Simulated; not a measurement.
# VRb2Cl6, PBE: a self-consistent calculation at fixed positions

Program: an electronic-structure code (development build), plane waves with its own PAW datasets. The cell is a known structure type with other elements put in, at an estimated volume. It was generated, and needn't be a real material.

## Input

Lengths are in Å, energies in eV and positions fractional. Keys for the starting density, mixing and convergence are left out.

```yaml
crystal:
  lattice:
    - [0.0, 5.11164548, 5.11164548]
    - [5.11164548, 0.0, 5.11164548]
    - [5.11164548, 5.11164548, 0.0]
  atoms:
    - { symbol: V, position: [0.0, 0.0, 0.0], spin: 1.0 }
    - { symbol: Rb, position: [0.25, 0.25, 0.25] }
    - { symbol: Rb, position: [0.75, 0.75, 0.75] }
    - { symbol: Cl, position: [0.770299899, 0.229700101, 0.229700101] }
    - { symbol: Cl, position: [0.229700101, 0.770299899, 0.770299899] }
    - { symbol: Cl, position: [0.229700101, 0.770299899, 0.229700101] }
    - { symbol: Cl, position: [0.770299899, 0.229700101, 0.770299899] }
    - { symbol: Cl, position: [0.229700101, 0.229700101, 0.770299899] }
    - { symbol: Cl, position: [0.770299899, 0.770299899, 0.229700101] }
kpoints:
  mp_grid: { grid: [3, 3, 3], shift: [0.0, 0.0, 0.0] }
magnetization:
  spin_polarized: true
scf:
  occupations: { method: gaussian, width: 0.0333 }
hamiltonian:
  pseudopotentials: { kind: paw }
  xc: pbe
basis:
  ecutwfc: 420
```

## Result

- Free energy: -15938.2160 eV per cell, -1770.9129 eV per atom (its zero depends on the PAW datasets)
- Energy extrapolated to zero smearing: -15938.2157 eV per cell
- Valence electrons: 73
- k-points at the start of the run: 14 (the crystal's symmetry wasn't imposed)
- Spin: collinear
- Total spin moment of the cell: about 1.0 μB

Electrons near each atom are the smooth valence density's integral over a sphere (radii in Å: V 1.40, Rb 1.40, Cl 1.28). The spheres may overlap, only waves up to 11 Å⁻¹ are summed, and the values aren't ionic charges. The spin moments are the program's own, from other spheres that don't overlap.

| Atom | Electrons | Spin moment, μB |
|---|---|---|
| V 1 | 12.19 | 0.93 |
| Rb 2 | 7.43 | 0.00 |
| Rb 3 | 7.43 | 0.00 |
| Cl 4 | 6.21 | -0.01 |
| Cl 5 | 6.21 | -0.01 |
| Cl 6 | 6.21 | -0.01 |
| Cl 7 | 6.21 | -0.01 |
| Cl 8 | 6.21 | -0.01 |
| Cl 9 | 6.21 | -0.01 |

Long-wave Fourier components of the smooth valence density, as its integral over the cell times exp(-iG·r), in electrons:

| h k l | d, Å | Re | Im |
|---|---|---|---|
| 0 0 1 | 5.902 | 15.7 | 0.00 |
| 0 1 0 | 5.902 | 15.7 | 0.00 |
| 1 0 0 | 5.902 | 15.7 | 0.00 |
| 1 1 1 | 5.902 | 15.7 | 0.00 |
| 0 1 1 | 5.112 | 9.12 | 0.00 |
| 1 0 1 | 5.112 | 9.12 | 0.00 |
| 1 1 0 | 5.112 | 9.12 | 0.00 |
| 0 1 -1 | 3.615 | 11.1 | 0.00 |
| 1 0 -1 | 3.615 | 11.2 | 0.00 |
| 1 1 2 | 3.615 | 11.2 | 0.00 |
| 1 2 1 | 3.615 | 11.1 | 0.00 |
| 1 -1 0 | 3.615 | 11.1 | 0.00 |
| 2 1 1 | 3.615 | 11.2 | 0.00 |
| 0 1 2 | 3.082 | 7.43 | 0.00 |

This state isn't known to be the ground state.
